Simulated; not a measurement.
# Zn4Ag2Au2, r2SCAN: a self-consistent calculation at fixed positions

Program: an electronic-structure code (development build), plane waves with its own PAW datasets. The cell is strained, with displaced atoms. It was generated, and needn't be a real material.

## Input

Lengths are in Å, energies in eV and positions fractional. Keys for the starting density, mixing and convergence are left out.

```yaml
crystal:
  lattice:
    - [-3.266893, 6.31151, 3.20989]
    - [3.069957, -0.025935, 3.064823]
    - [3.091294, 3.091591, -0.047272]
  atoms:
    - { symbol: Zn, position: [0.133743, 0.298017, 0.289499] }
    - { symbol: Zn, position: [0.602086, 0.933269, 0.197679] }
    - { symbol: Zn, position: [0.360144, 0.075977, 0.82877] }
    - { symbol: Zn, position: [0.911961, 0.550576, 0.703327] }
    - { symbol: Ag, position: [0.986059, 0.978658, 0.067188] }
    - { symbol: Ag, position: [0.469459, 0.518341, 0.052112] }
    - { symbol: Au, position: [0.26483, 0.734502, 0.43884] }
    - { symbol: Au, position: [0.737762, 0.292366, 0.456252] }
kpoints:
  mp_grid: { grid: [3, 5, 5], shift: [0.5, 0.5, 0.0] }
magnetization:
  spin_polarized: false
scf:
  occupations: { method: fermi_dirac }
  lower_state_search: "off"
hamiltonian:
  pseudopotentials: { kind: paw }
  xc: r2scan
basis:
  ecutwfc: 500
```

## Result

- Free energy: -54836.3559 eV per cell, -6854.5445 eV per atom (its zero depends on the PAW datasets)
- Energy extrapolated to zero smearing: -54836.3219 eV per cell
- Valence electrons: 124
- k-points at the start of the run: 38
- Spin: not polarised

Electrons near each atom are the smooth valence density's integral over a sphere (radii in Å: Zn 1.40, Ag 1.40, Au 1.40). The spheres may overlap, only waves up to 11 Å⁻¹ are summed, and the values aren't ionic charges.

| Atom | Electrons |
|---|---|
| Zn 1 | 11.53 |
| Zn 2 | 11.50 |
| Zn 3 | 11.78 |
| Zn 4 | 11.59 |
| Ag 5 | 18.31 |
| Ag 6 | 18.42 |
| Au 7 | 18.32 |
| Au 8 | 17.94 |

Long-wave Fourier components of the smooth valence density, as the integral over the cell of the density times exp(-iG·r), in electrons:

| h k l | d, Å | Re | Im |
|---|---|---|---|
| 1 0 0 | 7.395 | -1.83 | -6.13 |
| 1 0 1 | 3.754 | -8.85 | -0.47 |
| 0 1 0 | 3.730 | 0.22 | -2.53 |
| 0 1 1 | 3.711 | 12.9 | -2.40 |
| 2 0 0 | 3.697 | 4.52 | 7.62 |
| 0 0 1 | 3.618 | 3.29 | -19.9 |
| 1 -1 0 | 3.585 | -5.96 | 1.55 |
| 1 1 1 | 3.546 | 2.87 | -11.4 |
| 2 0 1 | 3.129 | 16.8 | 7.15 |
| 1 -1 -1 | 3.127 | 15.1 | 12.5 |
| 1 1 0 | 3.123 | 17.1 | -5.51 |
| 1 0 -1 | 2.906 | -5.15 | -5.40 |
| 2 -1 0 | 2.883 | 10.0 | -13.1 |
| 2 1 1 | 2.851 | 0.77 | 0.36 |

This state isn't known to be the ground state.
